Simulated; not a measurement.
# YOs2B2, PBE: a self-consistent calculation at fixed positions

Program: an electronic-structure code (development build), plane waves with its own PAW datasets. The cell is a known structure type with other elements put in, then strained and with its atoms displaced. It was generated, and needn't be a real material.

## Input

Lengths are in Å, energies in eV and positions fractional. Keys for the starting density, mixing and convergence are left out.

```yaml
crystal:
  lattice:
    - [-0.016658, 3.903912, -0.012855]
    - [3.74839, -0.016658, 0.033234]
    - [1.826926, 1.958689, -4.449268]
  atoms:
    - { symbol: "Y", position: [0.997893, 0.999624, 0.009006] }
    - { symbol: Os, position: [0.754229, 0.260352, 0.494424] }
    - { symbol: Os, position: [0.256902, 0.758304, 0.484856] }
    - { symbol: B, position: [0.378342, 0.365849, 0.254791] }
    - { symbol: B, position: [0.608727, 0.62957, 0.764177] }
kpoints:
  mp_grid: { grid: [5, 5, 4], shift: [0.0, 0.0, 0.5] }
magnetization:
  spin_polarized: false
scf:
  occupations: { method: fermi_dirac }
  lower_state_search: "off"
hamiltonian:
  pseudopotentials: { kind: paw }
  xc: pbe
basis:
  ecutwfc: 420
```

## Result

- Free energy: -26930.8884 eV per cell, -5386.1777 eV per atom (its zero depends on the PAW datasets)
- Energy extrapolated to zero smearing: -26930.8363 eV per cell
- Valence electrons: 49
- k-points at the start of the run: 50
- Spin: not polarised

Electrons near each atom are the smooth valence density's integral over a sphere (radii in Å: Y 1.40, Os 1.40, B 1.15). The spheres may overlap, only waves up to 11 Å⁻¹ are summed, and the values aren't ionic charges.

| Atom | Electrons |
|---|---|
| Y 1 | 9.14 |
| Os 2 | 15.32 |
| Os 3 | 15.34 |
| B 4 | 3.16 |
| B 5 | 2.92 |

Long-wave Fourier components of the smooth valence density, as its integral over the cell times exp(-iG·r), in electrons:

| h k l | d, Å | Re | Im |
|---|---|---|---|
| 0 0 1 | 4.459 | -16.7 | -2.06 |
| 1 0 1 | 3.585 | 3.51 | -0.24 |
| 1 0 0 | 3.567 | 3.55 | -0.02 |
| 0 1 0 | 3.477 | 3.79 | -0.01 |
| 0 1 1 | 3.434 | 4.35 | -0.21 |
| 1 -1 0 | 2.715 | -9.28 | -0.28 |
| 1 1 1 | 2.692 | -9.18 | 0.26 |
| 1 0 2 | 2.373 | 5.75 | -0.40 |
| 1 0 -1 | 2.357 | 5.39 | 0.31 |
| 0 1 -1 | 2.349 | 4.66 | 0.33 |
| 1 -1 1 | 2.337 | 16.8 | 0.99 |
| 1 1 0 | 2.313 | 16.7 | -1.15 |
| 0 1 2 | 2.309 | 3.78 | -0.55 |
| 1 -1 -1 | 2.301 | 16.7 | -0.26 |

This state isn't known to be the ground state.
